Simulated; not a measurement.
# Os2Ga4, a composed functional: a self-consistent calculation at fixed positions

Program: an electronic-structure code (development build), plane waves with its own PAW datasets. The cell is strained, with displaced atoms. It was generated, and needn't be a real material.

## Input

Lengths are in Å, energies in eV and positions fractional. Keys for the starting density, mixing and convergence are left out.

```yaml
crystal:
  lattice:
    - [0.022076, 4.65521, 0.009577]
    - [-0.022568, -2.318768, 4.280812]
    - [4.022535, 2.346798, -0.006076]
  atoms:
    - { symbol: Os, position: [0.054485, 0.999613, 0.926001] }
    - { symbol: Os, position: [0.251042, 0.467525, 0.467368] }
    - { symbol: Ga, position: [0.706695, 0.041764, 0.669332] }
    - { symbol: Ga, position: [0.32274, 0.998664, 0.310518] }
    - { symbol: Ga, position: [0.60467, 0.538396, 0.832126] }
    - { symbol: Ga, position: [0.914271, 0.522963, 0.162056] }
kpoints:
  mp_grid: { grid: [3, 3, 3], shift: [0, 0, 0] }
magnetization:
  spin_polarized: false
scf:
  occupations: { method: methfessel_paxton, width: 0.0325 }
hamiltonian:
  pseudopotentials: { kind: paw }
  xc:
    exchange: pbe
    correlation: pbe
    exx: { coeff: 0.465, omega: 0.146 }
basis:
  ecutwfc: 420
```

## Result

The hybrid ran on the mesh above. Its free energy and density were then corrected to a 5×4×5 mesh, by adding the change that a PBE run showed between the two meshes.

- Free energy: -37910.9263 eV per cell, -6318.4877 eV per atom (its zero depends on the PAW datasets)
- Valence electrons: 84
- k-points at the start of the run: 14
- Spin: not polarised

Electrons near each atom are the smooth valence density's integral over a sphere (radii in Å: Os 1.40, Ga 1.40). The spheres may overlap, only waves up to 11 Å⁻¹ are summed, and the values aren't ionic charges.

| Atom | Electrons |
|---|---|
| Os 1 | 15.24 |
| Os 2 | 15.24 |
| Ga 3 | 12.80 |
| Ga 4 | 12.74 |
| Ga 5 | 12.69 |
| Ga 6 | 12.58 |

Long-wave Fourier components of the smooth valence density, as its integral over the cell times exp(-iG·r), in electrons:

| h k l | d, Å | Re | Im |
|---|---|---|---|
| 0 1 0 | 4.285 | 0.31 | -1.05 |
| 0 0 1 | 4.011 | 0.66 | 2.49 |
| 1 0 1 | 3.658 | -5.54 | 3.94 |
| 1 -1 1 | 3.655 | -2.36 | -1.49 |
| 1 0 0 | 3.641 | 3.74 | -2.63 |
| 1 -1 0 | 3.623 | 4.28 | -3.77 |
| 0 1 -1 | 2.937 | -0.89 | -0.34 |
| 0 1 1 | 2.921 | 0.97 | 9.77 |
| 1 1 1 | 2.334 | -1.50 | 2.47 |
| 1 1 0 | 2.334 | -0.89 | -4.05 |
| 1 -2 1 | 2.332 | 3.50 | -1.90 |
| 2 -1 1 | 2.328 | -0.54 | -2.69 |
| 1 -2 0 | 2.320 | -8.04 | -2.69 |
| 1 -1 2 | 2.248 | 16.1 | 26.9 |

This state isn't known to be the ground state.
